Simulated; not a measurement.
# K3Si, a composed functional: a self-consistent calculation at fixed positions

Program: an electronic-structure code (development build), plane waves with its own PAW datasets. The cell is a known structure type with other elements put in, at an estimated volume. It was generated, and needn't be a real material.

## Input

Lengths are in Å, energies in eV and positions fractional. Keys for the starting density, mixing and convergence are left out.

```yaml
crystal:
  lattice:
    - [0.0, 4.118534, 4.118534]
    - [4.118534, 0.0, 4.118534]
    - [4.118534, 4.118534, 0.0]
  atoms:
    - { symbol: K, position: [0.5, 0.5, 0.5] }
    - { symbol: K, position: [0.75, 0.75, 0.75] }
    - { symbol: Si, position: [0.0, 0.0, 0.0] }
    - { symbol: K, position: [0.25, 0.25, 0.25] }
kpoints:
  mp_grid: { grid: [2, 2, 2], shift: [0, 0, 0] }
magnetization:
  spin_polarized: false
scf:
  occupations: { method: fermi_dirac, width: 0.1359 }
hamiltonian:
  pseudopotentials: { kind: paw }
  xc: { preset: r2scan0, exx: 0.334 }
basis:
  ecutwfc: 500
```

## Result

The hybrid ran on the mesh above. Its free energy and density were then corrected to a 4×4×4 mesh, by adding the change that an r2SCAN run showed between the two meshes.

- Free energy: -5264.3333 eV per cell, -1316.0833 eV per atom (its zero depends on the PAW datasets)
- Valence electrons: 31
- k-points at the start of the run: 3
- Spin: not polarised

Electrons near each atom are the smooth valence density's integral over a sphere (radii in Å: K 1.40, Si 1.40). The spheres may overlap, only waves up to 11 Å⁻¹ are summed, and the values aren't ionic charges.

| Atom | Electrons |
|---|---|
| K 1 | 7.83 |
| K 2 | 7.86 |
| Si 3 | 2.86 |
| K 4 | 7.86 |

Long-wave Fourier components of the smooth valence density, as its integral over the cell times exp(-iG·r), in electrons:

| h k l | d, Å | Re | Im |
|---|---|---|---|
| 0 0 1 | 4.756 | -4.07 | 0.00 |
| 0 1 0 | 4.756 | -4.07 | 0.00 |
| 1 0 0 | 4.756 | -4.07 | 0.00 |
| 1 1 1 | 4.756 | -4.07 | 0.00 |
| 0 1 1 | 4.119 | -4.22 | 0.00 |
| 1 0 1 | 4.119 | -4.22 | 0.00 |
| 1 1 0 | 4.119 | -4.22 | 0.00 |
| 0 1 -1 | 2.912 | 15.5 | 0.00 |
| 1 0 -1 | 2.912 | 15.5 | 0.00 |
| 1 1 2 | 2.912 | 15.5 | 0.00 |
| 1 2 1 | 2.912 | 15.5 | 0.00 |
| 1 -1 0 | 2.912 | 15.5 | 0.00 |
| 2 1 1 | 2.912 | 15.5 | 0.00 |
| 0 1 2 | 2.484 | -3.83 | 0.00 |

This state isn't known to be the ground state.
